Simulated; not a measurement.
# Cs2Pt6Mn2, r2SCAN: a self-consistent calculation at fixed positions

Program: an electronic-structure code (development build), plane waves with its own PAW datasets. The cell is a known structure type with other elements put in, at an estimated volume. It was generated, and needn't be a real material.

## Input

Lengths are in Å, energies in eV and positions fractional. Keys for the starting density, mixing and convergence are left out.

```yaml
crystal:
  lattice:
    - [6.68245449, 0.0, 0.0]
    - [-3.34122725, 5.78717676, 0.0]
    - [0.0, 0.0, 5.67723053]
  atoms:
    - { symbol: Cs, position: [0.3333, 0.6667, 0.75] }
    - { symbol: Cs, position: [0.6666, 0.3333, 0.25] }
    - { symbol: Pt, position: [0.1653, 0.8347, 0.25] }
    - { symbol: Pt, position: [0.3306, 0.1653, 0.75] }
    - { symbol: Pt, position: [0.1653, 0.3306, 0.25] }
    - { symbol: Pt, position: [0.8347, 0.1653, 0.75] }
    - { symbol: Pt, position: [0.6694, 0.8347, 0.25] }
    - { symbol: Pt, position: [0.8347, 0.6694, 0.75] }
    - { symbol: Mn, position: [0.0, 0.0, 0.0] }
    - { symbol: Mn, position: [0.0, 0.0, 0.5] }
kpoints:
  mp_grid: { grid: [3, 3, 3], shift: [0.0, 0.0, 0.5] }
magnetization:
  spin_polarized: false
scf:
  occupations: { method: fermi_dirac }
  lower_state_search: "off"
hamiltonian:
  pseudopotentials: { kind: paw }
  xc: r2scan
basis:
  ecutwfc: 500
```

## Result

- Free energy: -94392.8733 eV per cell, -9439.2873 eV per atom (its zero depends on the PAW datasets)
- Energy extrapolated to zero smearing: -94392.6287 eV per cell
- Valence electrons: 156
- k-points at the start of the run: 8
- Spin: not polarised

Electrons near each atom are the smooth valence density's integral over a sphere (radii in Å: Cs 1.40, Pt 1.40, Mn 1.40). The spheres may overlap, only waves up to 11 Å⁻¹ are summed, and the values aren't ionic charges.

| Atom | Electrons |
|---|---|
| Cs 1 | 6.75 |
| Cs 2 | 6.75 |
| Pt 3 | 16.93 |
| Pt 4 | 16.93 |
| Pt 5 | 16.93 |
| Pt 6 | 16.93 |
| Pt 7 | 16.93 |
| Pt 8 | 16.93 |
| Mn 9 | 15.28 |
| Mn 10 | 15.28 |

Long-wave Fourier components of the smooth valence density, as its integral over the cell times exp(-iG·r), in electrons:

| h k l | d, Å | Re | Im |
|---|---|---|---|
| 0 1 0 | 5.787 | 36.8 | 0.00 |
| 1 0 0 | 5.787 | 36.8 | 0.00 |
| 1 -1 0 | 5.787 | 36.8 | 0.00 |
| 0 1 1 | 4.053 | 14.6 | 0.00 |
| 0 1 -1 | 4.053 | -14.6 | 0.00 |
| 1 0 1 | 4.053 | -14.6 | 0.00 |
| 1 0 -1 | 4.053 | 14.6 | 0.00 |
| 1 -1 1 | 4.053 | 14.6 | 0.00 |
| 1 -1 -1 | 4.053 | -14.6 | 0.00 |
| 1 1 0 | 3.341 | 5.15 | 0.00 |
| 1 -2 0 | 3.341 | 5.15 | 0.00 |
| 2 -1 0 | 3.341 | 5.15 | 0.00 |
| 0 2 0 | 2.894 | -14.0 | 0.00 |
| 2 0 0 | 2.894 | -14.0 | 0.00 |

This state isn't known to be the ground state.
